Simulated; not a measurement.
# Ag3BiEu2, r2SCAN: a self-consistent calculation at fixed positions

Program: an electronic-structure code (development build), plane waves with its own PAW datasets. The cell is a crystal's, with a point defect. It was generated, and needn't be a real material.

## Input

Lengths are in Å, energies in eV and positions fractional. Keys for the starting density, mixing and convergence are left out.

```yaml
crystal:
  lattice:
    - [4.723487, 0.007459, 0.018217]
    - [-2.355284, 4.088122, -0.020304]
    - [0.030402, -0.021574, 7.923529]
  atoms:
    - { symbol: Ag, position: [0.325432, 0.642268, 0.206362] }
    - { symbol: Bi, position: [0.671727, 0.345563, 0.748171] }
    - { symbol: Ag, position: [0.320762, 0.650328, 0.780621] }
    - { symbol: Ag, position: [0.659109, 0.307692, 0.282931] }
    - { symbol: Eu, position: [0.043988, 0.067258, 0.997175] }
    - { symbol: Eu, position: [0.008326, 0.067535, 0.483465] }
kpoints:
  mp_grid: { grid: [5, 5, 3], shift: [0.5, 0.5, 0.5] }
magnetization:
  spin_polarized: false
scf:
  occupations: { method: fermi_dirac, width: 0.0352 }
  lower_state_search: standard
hamiltonian:
  pseudopotentials: { kind: paw }
  xc: r2scan
basis:
  ecutwfc: 500
```

## Result

- Free energy: -52770.0965 eV per cell, -8795.0161 eV per atom (its zero depends on the PAW datasets)
- Energy extrapolated to zero smearing: -52770.0617 eV per cell
- Valence electrons: 106
- k-points at the start of the run: 38
- Spin: not polarised

Electrons near each atom are the smooth valence density's integral over a sphere (radii in Å: Ag 1.40, Bi 1.40, Eu 1.40). The spheres may overlap, only waves up to 11 Å⁻¹ are summed, and the values aren't ionic charges.

| Atom | Electrons |
|---|---|
| Ag 1 | 18.14 |
| Bi 2 | 13.09 |
| Ag 3 | 18.24 |
| Ag 4 | 18.14 |
| Eu 5 | 14.73 |
| Eu 6 | 14.69 |

Long-wave Fourier components of the smooth valence density, as its integral over the cell times exp(-iG·r), in electrons:

| h k l | d, Å | Re | Im |
|---|---|---|---|
| 0 0 1 | 7.923 | 4.53 | -4.98 |
| 1 0 0 | 4.096 | -2.93 | -9.10 |
| 0 1 0 | 4.092 | -7.69 | -8.70 |
| 1 -1 0 | 4.085 | -4.13 | 11.8 |
| 0 0 2 | 3.962 | -26.9 | 6.47 |
| 1 -1 1 | 3.645 | -2.46 | 7.94 |
| 1 0 1 | 3.645 | 2.07 | -8.67 |
| 0 1 -1 | 3.644 | 3.36 | 9.01 |
| 1 0 -1 | 3.633 | -5.39 | -13.3 |
| 0 1 1 | 3.627 | -9.09 | 7.17 |
| 1 -1 -1 | 3.617 | 1.72 | 4.06 |
| 1 -1 2 | 2.857 | 42.0 | 0.46 |
| 0 1 -2 | 2.854 | 31.3 | -9.78 |
| 1 0 2 | 2.853 | 31.7 | 1.08 |

This state isn't known to be the ground state.
